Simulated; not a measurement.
# Pb4Mg4Ba2, PBE with spin-orbit coupling: a self-consistent calculation at fixed positions

Program: an electronic-structure code (development build), plane waves with its own PAW datasets. The cell is strained, with displaced atoms. It was generated, and needn't be a real material.

## Input

Lengths are in Å, energies in eV and positions fractional. Keys for the starting density, mixing and convergence are left out.

```yaml
crystal:
  lattice:
    - [4.998731, 0.020252, 0.039424]
    - [0.020252, 4.992365, -0.041097]
    - [0.095485, -0.099538, 12.207495]
  atoms:
    - { symbol: Pb, position: [0.006339, 0.472419, 0.857898] }
    - { symbol: Pb, position: [0.488522, 0.00196, 0.124375] }
    - { symbol: Mg, position: [0.01222, 0.988335, 0.002522] }
    - { symbol: Mg, position: [0.511386, 0.533436, 0.009144] }
    - { symbol: Mg, position: [0.972197, 0.510942, 0.624586] }
    - { symbol: Mg, position: [0.471121, 0.035846, 0.366869] }
    - { symbol: Ba, position: [0.020663, 0.455815, 0.2451] }
    - { symbol: Ba, position: [0.521715, 0.975466, 0.753315] }
    - { symbol: Pb, position: [0.998669, 0.995235, 0.49565] }
    - { symbol: Pb, position: [0.473535, 0.491898, 0.507531] }
kpoints:
  mp_grid: { grid: [4, 4, 2], shift: [0.5, 0.5, 0.5] }
magnetization:
  noncollinear: true
  spin_orbit: true
scf:
  occupations: { method: methfessel_paxton, width: 0.1173 }
hamiltonian:
  pseudopotentials: { kind: paw_fr }
  xc: pbe
basis:
  ecutwfc: 420
```

## Result

- Free energy: -67387.8679 eV per cell, -6738.7868 eV per atom (its zero depends on the PAW datasets)
- Energy extrapolated to zero smearing: -67387.8644 eV per cell
- Valence electrons: 116
- k-points at the start of the run: 16
- Spin: spinor wavefunctions, with every site's spin moment under 0.01 μB

Electrons near each atom are the smooth valence density's integral over a sphere (radii in Å: Pb 1.40, Mg 1.40, Ba 1.40). The spheres may overlap, only waves up to 11 Å⁻¹ are summed, and the values aren't ionic charges.

| Atom | Electrons |
|---|---|
| Pb 1 | 12.20 |
| Pb 2 | 12.26 |
| Mg 3 | 8.87 |
| Mg 4 | 8.89 |
| Mg 5 | 8.97 |
| Mg 6 | 8.94 |
| Ba 7 | 7.35 |
| Ba 8 | 7.35 |
| Pb 9 | 12.16 |
| Pb 10 | 12.16 |

Long-wave Fourier components of the smooth valence density, as its integral over the cell times exp(-iG·r), in electrons:

| h k l | d, Å | Re | Im |
|---|---|---|---|
| 0 0 1 | 12.205 | -2.36 | 0.22 |
| 0 0 2 | 6.103 | 23.3 | -2.21 |
| 1 0 0 | 4.998 | 0.18 | -3.01 |
| 0 1 0 | 4.992 | 0.31 | -1.96 |
| 1 0 1 | 4.651 | -5.13 | 16.1 |
| 0 1 -1 | 4.647 | 4.43 | 18.4 |
| 1 0 -1 | 4.600 | 2.56 | -14.5 |
| 0 1 1 | 4.594 | -1.35 | -14.1 |
| 0 0 3 | 4.068 | -7.92 | -2.85 |
| 1 0 2 | 3.897 | 1.24 | 3.60 |
| 0 1 -2 | 3.895 | -2.49 | 3.85 |
| 1 0 -2 | 3.837 | -3.33 | -6.07 |
| 0 1 2 | 3.833 | 5.11 | 2.53 |
| 1 1 0 | 3.547 | -9.11 | -2.80 |

This state isn't known to be the ground state.
